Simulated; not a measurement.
# P2SrV2, HSE06: a self-consistent calculation at fixed positions

Program: an electronic-structure code (development build), plane waves with its own PAW datasets. The cell is a known structure type with other elements put in, at an estimated volume. It was generated, and needn't be a real material.

## Input

Lengths are in Å, energies in eV and positions fractional. Keys for the starting density, mixing and convergence are left out.

```yaml
crystal:
  lattice:
    - [0.0, 4.058648, 0.0]
    - [4.058648, 0.0, 0.0]
    - [2.029324, 2.029324, -5.602906]
  atoms:
    - { symbol: P, position: [0.375, 0.375, 0.25] }
    - { symbol: P, position: [0.625, 0.625, 0.75] }
    - { symbol: Sr, position: [0.0, 0.0, 0.0] }
    - { symbol: V, position: [0.75, 0.25, 0.5], spin: 2.0 }
    - { symbol: V, position: [0.25, 0.75, 0.5], spin: 2.0 }
kpoints:
  mp_grid: { grid: [5, 5, 3], shift: [0, 0, 0] }
magnetization:
  spin_polarized: true
scf:
  occupations: { method: fermi_dirac, width: 0.0605 }
hamiltonian:
  pseudopotentials: { kind: paw }
  xc: hse06
basis:
  ecutwfc: 420
```

## Result

- Free energy: -10885.6206 eV per cell, -2177.1241 eV per atom (its zero depends on the PAW datasets)
- Energy extrapolated to zero smearing: -10885.6073 eV per cell
- Valence electrons: 46
- k-points at the start of the run: 24
- Spin: collinear
- Total spin moment of the cell: about 0.0 μB

Electrons near each atom are the smooth valence density's integral over a sphere (radii in Å: P 1.39, Sr 1.40, V 1.40). The spheres may overlap, only waves up to 11 Å⁻¹ are summed, and the values aren't ionic charges. The spin moments are the program's own, from other spheres that don't overlap.

| Atom | Electrons | Spin moment, μB |
|---|---|---|
| P 1 | 4.76 | 0.00 |
| P 2 | 4.76 | 0.00 |
| Sr 3 | 8.09 | 0.00 |
| V 4 | 12.25 | 1.81 |
| V 5 | 12.25 | -1.81 |

Long-wave Fourier components of the smooth valence density, as its integral over the cell times exp(-iG·r), in electrons:

| h k l | d, Å | Re | Im |
|---|---|---|---|
| 0 0 1 | 5.603 | -14.9 | 0.00 |
| 0 1 0 | 3.816 | 2.10 | 0.00 |
| 0 1 1 | 3.816 | 2.10 | 0.00 |
| 1 0 0 | 3.816 | 2.10 | 0.00 |
| 1 0 1 | 3.816 | 2.10 | 0.00 |
| 1 1 1 | 2.870 | -8.44 | 0.00 |
| 1 -1 0 | 2.870 | -8.44 | 0.00 |
| 0 0 2 | 2.801 | 16.9 | 0.00 |
| 0 1 2 | 2.748 | 6.21 | 0.00 |
| 0 1 -1 | 2.748 | 6.21 | 0.00 |
| 1 0 2 | 2.748 | 6.21 | 0.00 |
| 1 0 -1 | 2.748 | 6.21 | 0.00 |
| 1 1 0 | 2.554 | 18.3 | 0.00 |
| 1 1 2 | 2.554 | 18.3 | 0.00 |

This state isn't known to be the ground state.
